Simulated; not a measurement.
# Ge2CaAu2, a composed functional with spin-orbit coupling: a self-consistent calculation at fixed positions

Program: an electronic-structure code (development build), plane waves with its own PAW datasets. The cell is a known structure type with other elements put in, then strained and with its atoms displaced. It was generated, and needn't be a real material.

## Input

Lengths are in Å, energies in eV and positions fractional. Keys for the starting density, mixing and convergence are left out.

```yaml
crystal:
  lattice:
    - [0.115819, 4.475385, 0.051655]
    - [4.48025, 0.115819, -0.017821]
    - [2.320999, 2.229039, -5.658689]
  atoms:
    - { symbol: Ge, position: [0.385032, 0.359011, 0.229645] }
    - { symbol: Ge, position: [0.595438, 0.584756, 0.811246] }
    - { symbol: Ca, position: [0.003186, 0.00353, 0.002054] }
    - { symbol: Au, position: [0.756503, 0.239404, 0.525459] }
    - { symbol: Au, position: [0.263032, 0.740171, 0.487978] }
kpoints:
  mp_grid: { grid: [3, 3, 2], shift: [0, 0, 0] }
magnetization:
  noncollinear: true
  spin_orbit: true
scf:
  occupations: { method: fermi_dirac, width: 0.0863 }
hamiltonian:
  pseudopotentials: { kind: paw_fr }
  xc:
    exchange: hjs_pbesol
    correlation: pbesol
    exx: { coeff: 0.249, omega: 0.297 }
basis:
  ecutwfc: 420
```

## Result

The hybrid ran on the mesh above. Its free energy and density were then corrected to a 4×4×3 mesh, by adding the change that a PBEsol run showed between the two meshes.

- Free energy: -36451.8489 eV per cell, -7290.3698 eV per atom (its zero depends on the PAW datasets)
- Valence electrons: 76
- k-points at the start of the run: 10
- Spin: spinor wavefunctions, with every site's spin moment under 0.01 μB

Electrons near each atom are the smooth valence density's integral over a sphere (radii in Å: Ge 1.40, Ca 1.40, Au 1.40). The spheres may overlap, only waves up to 11 Å⁻¹ are summed, and the values aren't ionic charges.

| Atom | Electrons |
|---|---|
| Ge 1 | 12.91 |
| Ge 2 | 12.86 |
| Ca 3 | 8.28 |
| Au 4 | 17.74 |
| Au 5 | 17.77 |

Long-wave Fourier components of the smooth valence density, as its integral over the cell times exp(-iG·r), in electrons:

| h k l | d, Å | Re | Im |
|---|---|---|---|
| 0 0 1 | 5.674 | -18.4 | 0.48 |
| 1 0 0 | 4.193 | -11.5 | -1.18 |
| 0 1 1 | 4.176 | -8.22 | -1.08 |
| 0 1 0 | 4.151 | -9.82 | -3.15 |
| 1 0 1 | 4.126 | -13.7 | 1.26 |
| 1 1 1 | 3.248 | 0.95 | 2.86 |
| 1 -1 0 | 3.084 | 1.19 | 0.78 |
| 1 0 -1 | 2.922 | 15.9 | 1.29 |
| 0 1 2 | 2.902 | 6.47 | -0.67 |
| 0 1 -1 | 2.877 | 10.4 | 2.10 |
| 1 0 2 | 2.855 | 17.1 | -2.33 |
| 0 0 2 | 2.837 | 11.1 | 2.20 |
| 1 1 0 | 2.832 | 31.1 | 0.70 |
| 1 1 2 | 2.806 | 32.4 | -2.22 |

This state isn't known to be the ground state.
